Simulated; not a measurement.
# Cs2Au2Te, a composed functional: a self-consistent calculation at fixed positions

Program: an electronic-structure code (development build), plane waves with its own PAW datasets. The cell is a crystal's, with a point defect. It was generated, and needn't be a real material.

## Input

Lengths are in Å, energies in eV and positions fractional. Keys for the starting density, mixing and convergence are left out.

```yaml
crystal:
  lattice:
    - [6.226147, -0.00145, -0.001805]
    - [-0.001243, 5.338896, -0.000565]
    - [-0.002084, -0.000761, 7.186552]
  atoms:
    - { symbol: Cs, position: [0.247929, 0.502419, 0.707129] }
    - { symbol: Cs, position: [0.753916, 0.490578, 0.291031] }
    - { symbol: Au, position: [0.002365, 0.993831, 0.005312] }
    - { symbol: Au, position: [0.491968, 0.007255, 0.00327] }
    - { symbol: Te, position: [0.241954, 0.009994, 0.28905] }
kpoints:
  mp_grid: { grid: [3, 4, 3], shift: [0.0, 0.5, 0.0] }
magnetization:
  spin_polarized: false
scf:
  occupations: { method: fermi_dirac }
  lower_state_search: "off"
hamiltonian:
  pseudopotentials: { kind: paw }
  xc: { exchange: r2scan, correlation: pbe }
basis:
  ecutwfc: 500
```

## Result

- Free energy: -44690.1659 eV per cell, -8938.0332 eV per atom (its zero depends on the PAW datasets)
- Energy extrapolated to zero smearing: -44690.1644 eV per cell
- Valence electrons: 72
- k-points at the start of the run: 18
- Spin: not polarised

Electrons near each atom are the smooth valence density's integral over a sphere (radii in Å: Cs 1.40, Au 1.40, Te 1.40). The spheres may overlap, only waves up to 11 Å⁻¹ are summed, and the values aren't ionic charges.

| Atom | Electrons |
|---|---|
| Cs 1 | 6.68 |
| Cs 2 | 6.69 |
| Au 3 | 17.82 |
| Au 4 | 17.79 |
| Te 5 | 14.24 |

Long-wave Fourier components of the smooth valence density, as its integral over the cell times exp(-iG·r), in electrons:

| h k l | d, Å | Re | Im |
|---|---|---|---|
| 0 0 1 | 7.187 | 27.7 | -15.0 |
| 1 0 0 | 6.226 | 0.97 | -15.0 |
| 0 1 0 | 5.339 | 33.8 | -1.21 |
| 1 0 -1 | 4.707 | 1.64 | 3.18 |
| 1 0 1 | 4.704 | -2.07 | 1.39 |
| 0 1 -1 | 4.286 | 30.5 | 12.4 |
| 0 1 1 | 4.285 | 28.3 | -12.2 |
| 1 -1 0 | 4.054 | 0.83 | -13.6 |
| 1 1 0 | 4.052 | 0.01 | -11.2 |
| 0 0 2 | 3.593 | 10.2 | 3.85 |
| 1 -1 -1 | 3.531 | 17.8 | 1.71 |
| 1 -1 1 | 3.530 | -18.1 | -0.57 |
| 1 1 -1 | 3.530 | 18.0 | 3.01 |
| 1 1 1 | 3.529 | -18.0 | 2.67 |

This state isn't known to be the ground state.
